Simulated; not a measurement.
# O2C4NSiH13, r2SCAN: a self-consistent calculation at fixed positions

Program: an electronic-structure code (development build), plane waves with its own PAW datasets. The system is an isolated atom, molecule or cluster in a periodic box.

## Input

Lengths are in Å, energies in eV and positions fractional. Keys for the starting density, mixing and convergence are left out.

```yaml
crystal:
  lattice:
    - [15.661087, 0.0, 0.0]
    - [0.0, 16.530273, 0.0]
    - [0.0, 0.0, 15.240491]
  atoms:
    - { symbol: O, position: [0.577576833, 0.523063798, 0.563460639] }
    - { symbol: C, position: [0.504981892, 0.505058953, 0.609481001] }
    - { symbol: C, position: [0.592335133, 0.478691334, 0.486995975] }
    - { symbol: O, position: [0.564677112, 0.517774607, 0.410499849] }
    - { symbol: C, position: [0.476651135, 0.537329746, 0.412553845] }
    - { symbol: "N", position: [0.464230171, 0.61249811, 0.461567998] }
    - { symbol: C, position: [0.373220637, 0.626074571, 0.459987502] }
    - { symbol: Si, position: [0.557926254, 0.37098855, 0.492709549] }
    - { symbol: H, position: [0.51455776, 0.450344811, 0.652990884] }
    - { symbol: H, position: [0.453524827, 0.48898506, 0.567614414] }
    - { symbol: H, position: [0.486602394, 0.553222766, 0.651621812] }
    - { symbol: H, position: [0.662310187, 0.47484408, 0.479188928] }
    - { symbol: H, position: [0.457809736, 0.550104069, 0.347009116] }
    - { symbol: H, position: [0.43803399, 0.487992179, 0.439172417] }
    - { symbol: H, position: [0.491230752, 0.655940249, 0.430360242] }
    - { symbol: H, position: [0.351603845, 0.635745272, 0.392782026] }
    - { symbol: H, position: [0.337689813, 0.576913859, 0.488682374] }
    - { symbol: H, position: [0.356916819, 0.680066412, 0.496166143] }
    - { symbol: H, position: [0.554581308, 0.344329261, 0.580092751] }
    - { symbol: H, position: [0.614403667, 0.319933588, 0.44353828] }
    - { symbol: H, position: [0.474177537, 0.36467988, 0.455848635] }
kpoints:
  mp_grid: { grid: [1, 1, 1], shift: [0.0, 0.0, 0.0] }
magnetization:
  spin_polarized: false
scf:
  occupations: { method: gaussian, width: 0.0536 }
  lower_state_search: "off"
hamiltonian:
  pseudopotentials: { kind: paw }
  xc: r2scan
basis:
  ecutwfc: 500
```

## Result

- Free energy: -3373.1909 eV per cell, -160.6281 eV per atom (its zero depends on the PAW datasets)
- Energy extrapolated to zero smearing: -3373.1909 eV per cell
- Valence electrons: 50
- k-points at the start of the run: 1
- Spin: not polarised

Electrons near each atom are the smooth valence density's integral over a sphere (radii in Å: O 0.95, C 1.06, N 1.02, Si 1.40, H 0.66). The spheres may overlap, only waves up to 11 Å⁻¹ are summed, and the values aren't ionic charges.

| Atom | Electrons |
|---|---|
| O 1 | 6.07 |
| C 2 | 4.93 |
| C 3 | 4.97 |
| O 4 | 6.02 |
| C 5 | 4.92 |
| N 6 | 5.61 |
| C 7 | 4.79 |
| Si 8 | 4.40 |
| H 9 | 0.85 |
| H 10 | 0.94 |
| H 11 | 0.92 |
| H 12 | 0.88 |
| H 13 | 0.94 |
| H 14 | 0.90 |
| H 15 | 1.09 |
| H 16 | 0.90 |
| H 17 | 0.90 |
| H 18 | 0.90 |
| H 19 | 0.78 |
| H 20 | 0.76 |
| H 21 | 0.77 |

Long-wave Fourier components of the smooth valence density, as its integral over the cell times exp(-iG·r), in electrons:

| h k l | d, Å | Re | Im |
|---|---|---|---|
| 0 1 0 | 16.530 | -42.4 | 5.76 |
| 1 0 0 | 15.661 | -43.5 | 2.71 |
| 0 0 1 | 15.241 | -43.9 | -3.57 |
| 1 1 0 | 11.369 | 43.1 | -8.04 |
| 1 -1 0 | 11.369 | 31.3 | 0.79 |
| 0 1 1 | 11.205 | 39.5 | -2.65 |
| 0 1 -1 | 11.205 | 34.4 | -7.52 |
| 1 0 1 | 10.922 | 36.4 | 0.24 |
| 1 0 -1 | 10.922 | 39.5 | -5.12 |
| 1 1 1 | 9.113 | -38.7 | 4.07 |
| 1 1 -1 | 9.113 | -36.7 | 10.3 |
| 1 -1 1 | 9.113 | -23.3 | -1.09 |
| 1 -1 -1 | 9.113 | -30.0 | -0.06 |
| 0 2 0 | 8.265 | 25.6 | -9.80 |

This state isn't known to be the ground state.
